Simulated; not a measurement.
# Sm2Li2Cl8, r2SCAN: a self-consistent calculation at fixed positions

Program: an electronic-structure code (development build), plane waves with its own PAW datasets. The cell is a known structure type with other elements put in, at an estimated volume. It was generated, and needn't be a real material.

## Input

Lengths are in Å, energies in eV and positions fractional. Keys for the starting density, mixing and convergence are left out.

```yaml
crystal:
  lattice:
    - [0.0, 6.443694, 0.0]
    - [6.443694, 0.0, 0.0]
    - [3.221847, 3.221847, -6.700952]
  atoms:
    - { symbol: Sm, position: [0.5, 0.5, 0.0] }
    - { symbol: Sm, position: [0.25, 0.75, 0.5] }
    - { symbol: Li, position: [0.0, 0.0, 0.0] }
    - { symbol: Li, position: [0.75, 0.25, 0.5] }
    - { symbol: Cl, position: [0.225, 0.325, 0.85] }
    - { symbol: Cl, position: [0.075, 0.175, 0.35] }
    - { symbol: Cl, position: [0.925, 0.825, 0.85] }
    - { symbol: Cl, position: [0.575, 0.475, 0.35] }
    - { symbol: Cl, position: [0.525, 0.925, 0.65] }
    - { symbol: Cl, position: [0.675, 0.075, 0.15] }
    - { symbol: Cl, position: [0.825, 0.425, 0.65] }
    - { symbol: Cl, position: [0.175, 0.775, 0.15] }
kpoints:
  mp_grid: { grid: [3, 3, 3], shift: [0.0, 0.0, 0.5] }
magnetization:
  spin_polarized: false
scf:
  occupations: { method: fermi_dirac, width: 0.0174 }
  lower_state_search: standard
hamiltonian:
  pseudopotentials: { kind: paw }
  xc: r2scan
basis:
  ecutwfc: 500
```

## Result

- Free energy: -25610.6114 eV per cell, -2134.2176 eV per atom (its zero depends on the PAW datasets)
- Energy extrapolated to zero smearing: -25610.5831 eV per cell
- Valence electrons: 94
- k-points at the start of the run: 14 (the crystal's symmetry wasn't imposed)
- Spin: not polarised

Electrons near each atom are the smooth valence density's integral over a sphere (radii in Å: Sm 1.40, Li 1.40, Cl 1.28). The spheres may overlap, only waves up to 11 Å⁻¹ are summed, and the values aren't ionic charges.

| Atom | Electrons |
|---|---|
| Sm 1 | 13.36 |
| Sm 2 | 13.36 |
| Li 3 | 3.76 |
| Li 4 | 3.76 |
| Cl 5 | 6.25 |
| Cl 6 | 6.25 |
| Cl 7 | 6.25 |
| Cl 8 | 6.25 |
| Cl 9 | 6.25 |
| Cl 10 | 6.25 |
| Cl 11 | 6.25 |
| Cl 12 | 6.25 |

Long-wave Fourier components of the smooth valence density, as its integral over the cell times exp(-iG·r), in electrons:

| h k l | d, Å | Re | Im |
|---|---|---|---|
| 0 1 0 | 5.807 | -7.30 | 7.30 |
| 0 1 1 | 5.807 | -7.30 | -7.30 |
| 1 0 0 | 5.807 | -7.30 | -7.30 |
| 1 0 1 | 5.807 | -7.30 | 7.30 |
| 1 1 0 | 3.768 | 24.5 | 0.00 |
| 1 1 2 | 3.768 | 24.5 | 0.00 |
| 1 -1 1 | 3.768 | 24.6 | 0.00 |
| 1 -1 -1 | 3.768 | 24.6 | 0.00 |
| 0 1 2 | 3.671 | -2.00 | 2.00 |
| 0 1 -1 | 3.671 | -2.00 | -2.00 |
| 1 0 2 | 3.671 | -2.01 | -2.01 |
| 1 0 -1 | 3.671 | -2.01 | 2.01 |
| 0 0 2 | 3.350 | 12.7 | 0.00 |
| 0 2 1 | 3.222 | 1.75 | 0.00 |

This state isn't known to be the ground state.
